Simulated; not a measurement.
# N3SrHf, r2SCAN0: a self-consistent calculation at fixed positions

Program: an electronic-structure code (development build), plane waves with its own PAW datasets. The cell is a known structure type with other elements put in, at an estimated volume. It was generated, and needn't be a real material.

## Input

Lengths are in Å, energies in eV and positions fractional. Keys for the starting density, mixing and convergence are left out.

```yaml
crystal:
  lattice:
    - [4.123508, 0.0, 0.0]
    - [0.0, 4.123508, 0.0]
    - [0.0, 0.0, 4.123508]
  atoms:
    - { symbol: "N", position: [0.5, 0.0, 0.0] }
    - { symbol: "N", position: [0.0, 0.5, 0.0] }
    - { symbol: "N", position: [0.0, 0.0, 0.5] }
    - { symbol: Sr, position: [0.5, 0.5, 0.5] }
    - { symbol: Hf, position: [0.0, 0.0, 0.0] }
kpoints:
  mp_grid: { grid: [3, 3, 3], shift: [0, 0, 0] }
magnetization:
  spin_polarized: false
scf:
  occupations: { method: cold, width: 0.0201 }
hamiltonian:
  pseudopotentials: { kind: paw }
  xc: r2scan0
basis:
  ecutwfc: 500
```

## Result

The hybrid ran on the mesh above. Its free energy and density were then corrected to a 5×5×5 mesh, by adding the change that an r2SCAN run showed between the two meshes.

- Free energy: -20437.7549 eV per cell, -4087.5510 eV per atom (its zero depends on the PAW datasets)
- Valence electrons: 51
- k-points at the start of the run: 4
- Spin: not polarised

Electrons near each atom are the smooth valence density's integral over a sphere (radii in Å: N 1.02, Sr 1.40, Hf 1.40). The spheres may overlap, only waves up to 11 Å⁻¹ are summed, and the values aren't ionic charges.

| Atom | Electrons |
|---|---|
| N 1 | 4.79 |
| N 2 | 4.79 |
| N 3 | 4.79 |
| Sr 4 | 8.02 |
| Hf 5 | 24.87 |

Long-wave Fourier components of the smooth valence density, as its integral over the cell times exp(-iG·r), in electrons:

| h k l | d, Å | Re | Im |
|---|---|---|---|
| 0 0 1 | 4.123 | 18.4 | 0.00 |
| 0 1 0 | 4.123 | 18.4 | 0.00 |
| 1 0 0 | 4.123 | 18.4 | 0.00 |
| 0 1 1 | 2.916 | 18.2 | 0.00 |
| 0 1 -1 | 2.916 | 18.2 | 0.00 |
| 1 0 1 | 2.916 | 18.2 | 0.00 |
| 1 0 -1 | 2.916 | 18.2 | 0.00 |
| 1 1 0 | 2.916 | 18.2 | 0.00 |
| 1 -1 0 | 2.916 | 18.2 | 0.00 |
| 1 1 1 | 2.381 | 3.25 | 0.00 |
| 1 1 -1 | 2.381 | 3.25 | 0.00 |
| 1 -1 1 | 2.381 | 3.25 | 0.00 |
| 1 -1 -1 | 2.381 | 3.25 | 0.00 |
| 0 0 2 | 2.062 | 21.6 | 0.00 |

This state isn't known to be the ground state.
